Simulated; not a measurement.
# CrFe3N, PBE +U with spin-orbit coupling: a self-consistent calculation at fixed positions

Program: an electronic-structure code (development build), plane waves with its own PAW datasets. The cell is a known structure type with other elements put in, at an estimated volume. It was generated, and needn't be a real material.

## Input

Lengths are in Å, energies in eV and positions fractional. Keys for the starting density, mixing and convergence are left out.

```yaml
crystal:
  lattice:
    - [3.788087, 0.0, 0.0]
    - [0.0, 3.788087, 0.0]
    - [0.0, 0.0, 3.788087]
  atoms:
    - { symbol: Cr, position: [0.0, 0.0, 0.0], spin: 3, spin_axis: [1.0, 0.0, 0.0] }
    - { symbol: Fe, position: [0.0, 0.5, 0.5], spin: 4, spin_axis: [1.0, 0.0, 0.0] }
    - { symbol: Fe, position: [0.5, 0.0, 0.5], spin: 4, spin_axis: [1.0, 0.0, 0.0] }
    - { symbol: Fe, position: [0.5, 0.5, 0.0], spin: 4, spin_axis: [1.0, 0.0, 0.0] }
    - { symbol: "N", position: [0.5, 0.5, 0.5] }
kpoints:
  mp_grid: { grid: [5, 5, 5], shift: [0.5, 0.5, 0.5] }
magnetization:
  noncollinear: true
  spin_orbit: true
scf:
  occupations: { method: fermi_dirac, width: 0.046 }
hamiltonian:
  pseudopotentials: { kind: paw_fr }
  xc: pbe
  hubbard:
    projectors: all-electron-ortho-atomic
    sites:
      - { species: Cr, l: d, u: 7.76, j: 0.4 }
      - { species: Fe, l: d, u: 7.22, j: 0.66 }
basis:
  ecutwfc: 420
```

## Result

- Free energy: -17190.6372 eV per cell, -3438.1274 eV per atom (its zero depends on the PAW datasets)
- Energy extrapolated to zero smearing: -17190.6347 eV per cell
- Valence electrons: 67
- k-points at the start of the run: 125 (the crystal's symmetry wasn't imposed)
- Spin: spinor wavefunctions
- Total spin moment of the cell: about (1.0, 0.6, 1.0) μB

Electrons near each atom are the smooth valence density's integral over a sphere (radii in Å: Cr 1.40, Fe 1.40, N 1.02). The spheres may overlap, only waves up to 11 Å⁻¹ are summed, and the values aren't ionic charges. The spin moments are the program's own, under a smooth weight round each atom that overlaps its neighbours', so an atom can show some of a neighbour's spin and they needn't add up to the total.

| Atom | Electrons | Spin moment (x, y, z), μB |
|---|---|---|
| Cr 1 | 13.46 | 2.46, 1.60, 2.40 |
| Fe 2 | 16.32 | 1.78, 0.19, -1.90 |
| Fe 3 | 16.46 | -1.45, -0.87, -1.14 |
| Fe 4 | 16.32 | -2.19, -0.53, 1.29 |
| N 5 | 5.35 | -0.14, -0.09, -0.13 |

Eigenvalues of the Hubbard occupation matrices (spin and orbital together):

- Cr 1 3d: 0.03 0.04 0.04 0.04 0.04 0.96 0.96 0.97 0.97 0.98
- Fe 2 3d: 0.03 0.07 0.07 0.72 0.86 0.96 0.97 0.98 0.98 0.99
- Fe 3 3d: 0.04 0.05 0.28 0.81 0.93 0.94 0.96 0.96 0.97 0.98
- Fe 4 3d: 0.03 0.07 0.07 0.72 0.86 0.95 0.97 0.98 0.98 0.99

Long-wave Fourier components of the smooth valence density, as its integral over the cell times exp(-iG·r), in electrons:

| h k l | d, Å | Re | Im |
|---|---|---|---|
| 0 0 1 | 3.788 | -5.94 | 0.00 |
| 0 1 0 | 3.788 | -5.78 | 0.00 |
| 1 0 0 | 3.788 | -5.95 | 0.00 |
| 0 1 1 | 2.679 | 1.06 | 0.00 |
| 0 1 -1 | 2.679 | 1.06 | 0.00 |
| 1 0 1 | 2.679 | 1.21 | 0.00 |
| 1 0 -1 | 2.679 | 1.23 | 0.00 |
| 1 1 0 | 2.679 | 1.05 | 0.00 |
| 1 -1 0 | 2.679 | 1.05 | 0.00 |
| 1 1 1 | 2.187 | 32.5 | 0.00 |
| 1 1 -1 | 2.187 | 32.4 | 0.00 |
| 1 -1 1 | 2.187 | 32.4 | 0.00 |
| 1 -1 -1 | 2.187 | 32.5 | 0.00 |
| 0 0 2 | 1.894 | 32.3 | 0.00 |

This state isn't known to be the ground state.
